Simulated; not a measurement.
# Co10La2, r2SCAN +U: a self-consistent calculation at fixed positions

Program: an electronic-structure code (development build), plane waves with its own PAW datasets. The cell is a slab in vacuum. It was generated, and needn't be a real material.

## Input

Lengths are in Å, energies in eV and positions fractional. Keys for the starting density, mixing and convergence are left out.

```yaml
crystal:
  lattice:
    - [3.981337, 0.0, 0.0]
    - [-0.054926, -5.112188, 0.0]
    - [0.0, 0.0, 15.954952]
  atoms:
    - { symbol: Co, position: [0.005487, 0.394142, 0.135899] }
    - { symbol: Co, position: [0.006603, 0.892287, 0.417883] }
    - { symbol: Co, position: [0.022994, 0.918073, 0.226214] }
    - { symbol: Co, position: [0.008798, 0.40867, 0.495605] }
    - { symbol: La, position: [0.996695, 0.957662, 0.044312] }
    - { symbol: La, position: [0.022169, 0.428503, 0.332077] }
    - { symbol: Co, position: [0.51205, 0.157279, 0.180079] }
    - { symbol: Co, position: [0.503929, 0.648499, 0.460948] }
    - { symbol: Co, position: [0.508241, 0.419986, 0.058998] }
    - { symbol: Co, position: [0.51166, 0.92306, 0.324612] }
    - { symbol: Co, position: [0.554847, 0.668203, 0.177495] }
    - { symbol: Co, position: [0.525938, 0.115394, 0.471132] }
kpoints:
  mp_grid: { grid: [5, 4, 1], shift: [0.0, 0.5, 0.0] }
magnetization:
  spin_polarized: false
scf:
  occupations: { method: fermi_dirac, width: 0.0251 }
  lower_state_search: "off"
hamiltonian:
  pseudopotentials: { kind: paw }
  xc: r2scan
  hubbard:
    projectors: all-electron-ortho-atomic
    sites: [{ species: Co, l: d, u_eff: 3.89 }]
basis:
  ecutwfc: 500
```

## Result

- Free energy: -63804.9670 eV per cell, -5317.0806 eV per atom (its zero depends on the PAW datasets)
- Energy extrapolated to zero smearing: -63804.9592 eV per cell
- Valence electrons: 192
- k-points at the start of the run: 10
- Spin: not polarised

Electrons near each atom are the smooth valence density's integral over a sphere (radii in Å: Co 1.39, La 1.40). The spheres may overlap, only waves up to 11 Å⁻¹ are summed, and the values aren't ionic charges.

| Atom | Electrons |
|---|---|
| Co 1 | 16.94 |
| Co 2 | 16.78 |
| Co 3 | 16.76 |
| Co 4 | 16.52 |
| La 5 | 8.23 |
| La 6 | 8.30 |
| Co 7 | 16.89 |
| Co 8 | 16.72 |
| Co 9 | 16.69 |
| Co 10 | 16.74 |
| Co 11 | 16.79 |
| Co 12 | 16.55 |

Eigenvalues of the Hubbard occupation matrices (for one spin):

- Co 1 3d: 0.54 0.79 0.85 0.90 0.92
- Co 2 3d: 0.37 0.79 0.91 0.94 0.95
- Co 3 3d: 0.47 0.72 0.91 0.93 0.94
- Co 4 3d: 0.20 0.90 0.92 0.95 0.96
- Co 7 3d: 0.54 0.67 0.90 0.92 0.95
- Co 8 3d: 0.38 0.80 0.89 0.95 0.96
- Co 9 3d: 0.32 0.82 0.93 0.94 0.96
- Co 10 3d: 0.47 0.73 0.89 0.94 0.95
- Co 11 3d: 0.39 0.79 0.88 0.94 0.96
- Co 12 3d: 0.23 0.85 0.90 0.97 0.98

Long-wave Fourier components of the smooth valence density, as its integral over the cell times exp(-iG·r), in electrons:

| h k l | d, Å | Re | Im |
|---|---|---|---|
| 0 0 1 | 15.955 | -23.2 | -109 |
| 0 0 2 | 7.978 | 21.3 | -12.9 |
| 0 0 3 | 5.318 | -54.8 | -39.5 |
| 0 1 0 | 5.112 | 4.01 | 0.48 |
| 0 1 1 | 4.868 | -6.48 | -27.0 |
| 0 1 -1 | 4.868 | -21.9 | 0.36 |
| 0 1 2 | 4.304 | -46.7 | 12.7 |
| 0 1 -2 | 4.304 | -1.60 | -40.5 |
| 0 0 4 | 3.989 | 14.3 | 36.7 |
| 1 0 0 | 3.981 | -15.6 | 5.75 |
| 1 0 1 | 3.863 | -0.07 | 11.2 |
| 1 0 -1 | 3.863 | -7.23 | -8.47 |
| 0 1 3 | 3.686 | 11.4 | 29.0 |
| 0 1 -3 | 3.686 | 22.7 | -4.14 |

A later search on this cell and these settings reached a state 2.7 meV per atom lower, so the state above isn't the ground state.
